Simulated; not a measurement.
# LiSiGe, LDA: a self-consistent calculation at fixed positions

Program: an electronic-structure code (development build), plane waves with its own PAW datasets. The cell is a known structure type with other elements put in, then strained and with its atoms displaced. It was generated, and needn't be a real material.

## Input

Lengths are in Å, energies in eV and positions fractional. Keys for the starting density, mixing and convergence are left out.

```yaml
crystal:
  lattice:
    - [-0.008866, 2.924869, 2.914839]
    - [2.908575, -0.003266, 2.909239]
    - [2.902326, 2.913019, 0.002984]
  atoms:
    - { symbol: Li, position: [0.722104, 0.780192, 0.787596] }
    - { symbol: Si, position: [0.296152, 0.289738, 0.102703] }
    - { symbol: Ge, position: [0.995781, 0.962941, 0.013897] }
kpoints:
  mp_grid: { grid: [5, 5, 5], shift: [0.5, 0.5, 0.0] }
magnetization:
  spin_polarized: false
scf:
  occupations: { method: fermi_dirac, width: 0.0102 }
  lower_state_search: "off"
hamiltonian:
  pseudopotentials: { kind: paw }
  xc: lda
basis:
  ecutwfc: 420
```

## Result

- Free energy: -5025.1283 eV per cell, -1675.0428 eV per atom (its zero depends on the PAW datasets)
- Energy extrapolated to zero smearing: -5025.1276 eV per cell
- Valence electrons: 21
- k-points at the start of the run: 63
- Spin: not polarised

Electrons near each atom are the smooth valence density's integral over a sphere (radii in Å: Li 1.40, Si 1.40, Ge 1.40). The spheres may overlap, only waves up to 11 Å⁻¹ are summed, and the values aren't ionic charges.

| Atom | Electrons |
|---|---|
| Li 1 | 3.17 |
| Si 2 | 3.35 |
| Ge 3 | 13.23 |

Long-wave Fourier components of the smooth valence density, as its integral over the cell times exp(-iG·r), in electrons:

| h k l | d, Å | Re | Im |
|---|---|---|---|
| 1 0 0 | 3.374 | 9.55 | 0.86 |
| 0 1 0 | 3.366 | 10.1 | 2.97 |
| 1 1 1 | 3.361 | 9.10 | 1.17 |
| 0 0 1 | 3.356 | 11.9 | 0.19 |
| 1 0 1 | 2.921 | 6.95 | -1.04 |
| 1 1 0 | 2.910 | 6.59 | 3.00 |
| 0 1 1 | 2.910 | 7.05 | 1.58 |
| 1 -1 0 | 2.067 | 8.77 | -0.99 |
| 2 1 1 | 2.065 | 8.84 | 1.36 |
| 1 0 -1 | 2.059 | 8.80 | 1.36 |
| 0 1 -1 | 2.059 | 8.63 | 2.32 |
| 1 2 1 | 2.057 | 8.22 | 2.29 |
| 1 1 2 | 2.056 | 8.73 | 0.01 |
| 2 0 1 | 1.764 | 6.67 | -1.76 |

This state isn't known to be the ground state.
